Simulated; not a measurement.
# Rb2Al4Ag2, r2SCAN: a self-consistent calculation at fixed positions

Program: an electronic-structure code (development build), plane waves with its own PAW datasets. The cell is a known structure type with other elements put in, then strained and with its atoms displaced. It was generated, and needn't be a real material.

## Input

Lengths are in Å, energies in eV and positions fractional. Keys for the starting density, mixing and convergence are left out.

```yaml
crystal:
  lattice:
    - [4.129086, -0.012948, -0.001535]
    - [2.092961, -9.023069, -0.030475]
    - [0.001996, -0.017593, -5.383363]
  atoms:
    - { symbol: Rb, position: [0.551029, 0.84647, 0.745215] }
    - { symbol: Rb, position: [0.375675, 0.184416, 0.241319] }
    - { symbol: Al, position: [0.215469, 0.563662, 0.752682] }
    - { symbol: Al, position: [0.778317, 0.424209, 0.273308] }
    - { symbol: Ag, position: [0.904523, 0.398085, 0.746036] }
    - { symbol: Ag, position: [0.173925, 0.594338, 0.237052] }
    - { symbol: Al, position: [0.932777, 0.13937, 0.728689] }
    - { symbol: Al, position: [0.073953, 0.873142, 0.277709] }
kpoints:
  mp_grid: { grid: [5, 2, 4], shift: [0.5, 0.0, 0.0] }
magnetization:
  spin_polarized: false
scf:
  occupations: { method: gaussian, width: 0.0512 }
  lower_state_search: "off"
hamiltonian:
  pseudopotentials: { kind: paw }
  xc: r2scan
basis:
  ecutwfc: 500
```

## Result

- Free energy: -23920.3383 eV per cell, -2990.0423 eV per atom (its zero depends on the PAW datasets)
- Energy extrapolated to zero smearing: -23920.3343 eV per cell
- Valence electrons: 68
- k-points at the start of the run: 22
- Spin: not polarised

Electrons near each atom are the smooth valence density's integral over a sphere (radii in Å: Rb 1.40, Al 1.40, Ag 1.40). The spheres may overlap, only waves up to 11 Å⁻¹ are summed, and the values aren't ionic charges.

| Atom | Electrons |
|---|---|
| Rb 1 | 7.55 |
| Rb 2 | 7.58 |
| Al 3 | 2.15 |
| Al 4 | 2.00 |
| Ag 5 | 18.37 |
| Ag 6 | 18.24 |
| Al 7 | 1.91 |
| Al 8 | 1.81 |

Long-wave Fourier components of the smooth valence density, as its integral over the cell times exp(-iG·r), in electrons:

| h k l | d, Å | Re | Im |
|---|---|---|---|
| 0 1 0 | 9.016 | -22.8 | -1.77 |
| 0 0 1 | 5.383 | 0.32 | 0.07 |
| 0 1 1 | 4.636 | 7.59 | 1.89 |
| 0 1 -1 | 4.609 | -9.31 | -0.73 |
| 0 2 0 | 4.508 | 5.58 | 1.88 |
| 1 1 0 | 4.030 | -10.1 | -0.68 |
| 1 0 0 | 4.019 | 12.5 | -7.06 |
| 0 2 1 | 3.467 | -31.4 | -1.51 |
| 0 2 -1 | 3.445 | 31.6 | -2.19 |
| 1 2 0 | 3.413 | -13.4 | 2.49 |
| 1 -1 0 | 3.393 | -25.7 | 7.36 |
| 1 1 1 | 3.230 | 29.2 | -3.70 |
| 1 1 -1 | 3.223 | -29.4 | 7.05 |
| 1 0 -1 | 3.222 | 23.1 | -5.32 |

This state isn't known to be the ground state.
